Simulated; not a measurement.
# In2Si2O7, a composed functional: a self-consistent calculation at fixed positions

Program: an electronic-structure code (development build), plane waves with its own PAW datasets. The cell is strained, with displaced atoms. It was generated, and needn't be a real material.

## Input

Lengths are in Å, energies in eV and positions fractional. Keys for the starting density, mixing and convergence are left out.

```yaml
crystal:
  lattice:
    - [3.310062, 4.379407, 0.033388]
    - [3.335898, -4.399304, -0.013398]
    - [1.043375, -0.02811, -4.620032]
  atoms:
    - { symbol: In, position: [0.312526, 0.701287, 0.997031] }
    - { symbol: In, position: [0.691782, 0.305699, 0.999895] }
    - { symbol: Si, position: [0.207348, 0.210869, 0.587154] }
    - { symbol: Si, position: [0.784195, 0.766797, 0.413426] }
    - { symbol: O, position: [0.997064, 0.993786, 0.496246] }
    - { symbol: O, position: [0.391323, 0.389416, 0.284915] }
    - { symbol: O, position: [0.599369, 0.608828, 0.718172] }
    - { symbol: O, position: [0.382578, 0.079249, 0.774166] }
    - { symbol: O, position: [0.915449, 0.603906, 0.219269] }
    - { symbol: O, position: [0.620718, 0.930793, 0.216904] }
    - { symbol: O, position: [0.079381, 0.386292, 0.79163] }
kpoints:
  mp_grid: { grid: [4, 4, 4], shift: [0.5, 0.5, 0.0] }
magnetization:
  spin_polarized: false
scf:
  occupations: { method: fermi_dirac }
  lower_state_search: "off"
hamiltonian:
  pseudopotentials: { kind: paw }
  xc: { exchange: { slater: 0.3, pbe: 0.7 }, correlation: lyp }
basis:
  ecutwfc: 420
```

## Result

- Free energy: -16261.8914 eV per cell, -1478.3538 eV per atom (its zero depends on the PAW datasets)
- Energy extrapolated to zero smearing: -16261.8914 eV per cell
- Valence electrons: 76
- k-points at the start of the run: 32
- Spin: not polarised

Electrons near each atom are the smooth valence density's integral over a sphere (radii in Å: In 1.40, Si 1.40, O 0.95). The spheres may overlap, only waves up to 11 Å⁻¹ are summed, and the values aren't ionic charges.

| Atom | Electrons |
|---|---|
| In 1 | 11.50 |
| In 2 | 11.55 |
| Si 3 | 7.11 |
| Si 4 | 7.08 |
| O 5 | 6.03 |
| O 6 | 5.82 |
| O 7 | 5.84 |
| O 8 | 5.83 |
| O 9 | 5.83 |
| O 10 | 5.79 |
| O 11 | 5.78 |

Long-wave Fourier components of the smooth valence density, as its integral over the cell times exp(-iG·r), in electrons:

| h k l | d, Å | Re | Im |
|---|---|---|---|
| 0 1 0 | 5.226 | -7.54 | -0.23 |
| 1 0 0 | 5.208 | -8.30 | 0.21 |
| 0 0 1 | 4.623 | 12.8 | 0.05 |
| 1 -1 0 | 4.389 | -2.26 | -0.15 |
| 0 1 1 | 3.824 | -3.93 | -0.20 |
| 1 0 1 | 3.788 | -2.57 | -0.27 |
| 1 1 0 | 3.244 | 2.18 | -0.47 |
| 1 0 -1 | 3.201 | -15.2 | 0.57 |
| 1 -1 -1 | 3.200 | -21.4 | 0.47 |
| 0 1 -1 | 3.187 | -13.7 | -0.24 |
| 1 -1 1 | 3.166 | -21.9 | 0.68 |
| 1 1 1 | 2.977 | 20.7 | -0.42 |
| 1 -2 0 | 2.671 | 8.12 | 0.14 |
| 2 -1 0 | 2.664 | 7.76 | -0.47 |

This state isn't known to be the ground state.
